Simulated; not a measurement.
# TmH2, PBE: a self-consistent calculation at fixed positions

Program: an electronic-structure code (development build), plane waves with its own PAW datasets. The cell is a known structure type with other elements put in, then strained and with its atoms displaced. It was generated, and needn't be a real material.

## Input

Lengths are in Å, energies in eV and positions fractional. Keys for the starting density, mixing and convergence are left out.

```yaml
crystal:
  lattice:
    - [0.086941, 2.625012, 2.658232]
    - [2.82266, 0.008249, 2.736924]
    - [2.734124, 2.615168, 0.096785]
  atoms:
    - { symbol: Tm, position: [0.022785, 0.971915, 0.012297] }
    - { symbol: H, position: [0.222407, 0.2814, 0.242279] }
    - { symbol: H, position: [0.722775, 0.77369, 0.75257] }
kpoints:
  mp_grid: { grid: [6, 6, 6], shift: [0.5, 0.5, 0.5] }
magnetization:
  spin_polarized: false
scf:
  occupations: { method: gaussian, width: 0.0257 }
  lower_state_search: "off"
hamiltonian:
  pseudopotentials: { kind: paw }
  xc: pbe
basis:
  ecutwfc: 420
```

## Result

- Free energy: -12944.5650 eV per cell, -4314.8550 eV per atom (its zero depends on the PAW datasets)
- Energy extrapolated to zero smearing: -12944.5587 eV per cell
- Valence electrons: 25
- k-points at the start of the run: 108
- Spin: not polarised

Electrons near each atom are the smooth valence density's integral over a sphere (radii in Å: Tm 1.40, H 0.66). The spheres may overlap, only waves up to 11 Å⁻¹ are summed, and the values aren't ionic charges.

| Atom | Electrons |
|---|---|
| Tm 1 | 20.91 |
| H 2 | 0.67 |
| H 3 | 0.68 |

Long-wave Fourier components of the smooth valence density, as its integral over the cell times exp(-iG·r), in electrons:

| h k l | d, Å | Re | Im |
|---|---|---|---|
| 1 1 1 | 3.149 | 16.2 | -0.71 |
| 0 1 0 | 3.135 | 15.9 | 2.84 |
| 1 0 0 | 3.019 | 15.7 | -2.24 |
| 0 0 1 | 3.003 | 15.8 | -1.21 |
| 0 1 1 | 2.731 | 13.4 | 1.72 |
| 1 1 0 | 2.645 | 13.2 | 0.49 |
| 1 0 1 | 2.616 | 12.8 | -3.46 |
| 1 2 1 | 1.965 | 12.3 | 1.37 |
| 1 -1 0 | 1.890 | 11.3 | -3.17 |
| 1 1 2 | 1.888 | 11.8 | -1.31 |
| 2 1 1 | 1.866 | 11.5 | -1.87 |
| 0 1 -1 | 1.853 | 11.3 | 2.55 |
| 1 0 -1 | 1.841 | 11.5 | -0.57 |
| 1 2 2 | 1.666 | 9.48 | 0.53 |

This state isn't known to be the ground state.
